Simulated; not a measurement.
# F6BaPb, revPBE: a self-consistent calculation at fixed positions

Program: an electronic-structure code (development build), plane waves with its own PAW datasets. The cell matches entry 1537422 of the Crystallography Open Database, at 1.017 times its volume per atom.

## Input

Lengths are in Å, energies in eV and positions fractional. Keys for the starting density, mixing and convergence are left out.

```yaml
crystal:
  lattice:
    - [5.008477, 0.0, 0.0]
    - [-0.595627, 4.972935, 0.0]
    - [-0.595627, -0.671226, 4.927426]
  atoms:
    - { symbol: F, position: [0.272, 0.272, 0.861] }
    - { symbol: F, position: [0.861, 0.272, 0.272] }
    - { symbol: F, position: [0.272, 0.861, 0.272] }
    - { symbol: F, position: [0.728, 0.728, 0.139] }
    - { symbol: F, position: [0.728, 0.139, 0.728] }
    - { symbol: F, position: [0.139, 0.728, 0.728] }
    - { symbol: Ba, position: [0.5, 0.5, 0.5] }
    - { symbol: Pb, position: [0.0, 0.0, 0.0] }
kpoints:
  mp_grid: { grid: [4, 4, 4], shift: [0.5, 0.5, 0.5] }
magnetization:
  spin_polarized: false
scf:
  occupations: { method: fermi_dirac, width: 0.0316 }
  lower_state_search: "off"
hamiltonian:
  pseudopotentials: { kind: paw }
  xc: revpbe
basis:
  ecutwfc: 420
```

## Result

- Free energy: -22736.3558 eV per cell, -2842.0445 eV per atom (its zero depends on the PAW datasets)
- Energy extrapolated to zero smearing: -22736.3558 eV per cell
- Valence electrons: 66
- k-points at the start of the run: 10
- Spin: not polarised

Electrons near each atom are the smooth valence density's integral over a sphere (radii in Å: F 0.96, Ba 1.40, Pb 1.40). The spheres may overlap, only waves up to 11 Å⁻¹ are summed, and the values aren't ionic charges.

| Atom | Electrons |
|---|---|
| F 1 | 6.73 |
| F 2 | 6.73 |
| F 3 | 6.73 |
| F 4 | 6.73 |
| F 5 | 6.73 |
| F 6 | 6.73 |
| Ba 7 | 7.38 |
| Pb 8 | 12.38 |

Long-wave Fourier components of the smooth valence density, as the integral over the cell of the density times exp(-iG·r), in electrons:

| h k l | d, Å | Re | Im |
|---|---|---|---|
| 0 0 1 | 4.927 | 8.88 | 0.00 |
| 0 1 0 | 4.927 | 8.88 | 0.00 |
| 1 0 0 | 4.927 | 8.88 | 0.00 |
| 0 1 -1 | 3.746 | 5.14 | 0.00 |
| 1 0 -1 | 3.746 | 5.14 | 0.00 |
| 1 -1 0 | 3.746 | 5.14 | 0.00 |
| 1 0 1 | 3.271 | 16.4 | 0.00 |
| 1 1 0 | 3.271 | 16.4 | 0.00 |
| 0 1 1 | 3.271 | 16.4 | 0.00 |
| 1 1 -1 | 2.982 | 13.5 | 0.00 |
| 1 -1 1 | 2.982 | 13.5 | 0.00 |
| 1 -1 -1 | 2.982 | 13.5 | 0.00 |
| 1 1 1 | 2.524 | -20.7 | 0.00 |
| 0 0 2 | 2.464 | -12.1 | 0.00 |

This state isn't known to be the ground state.
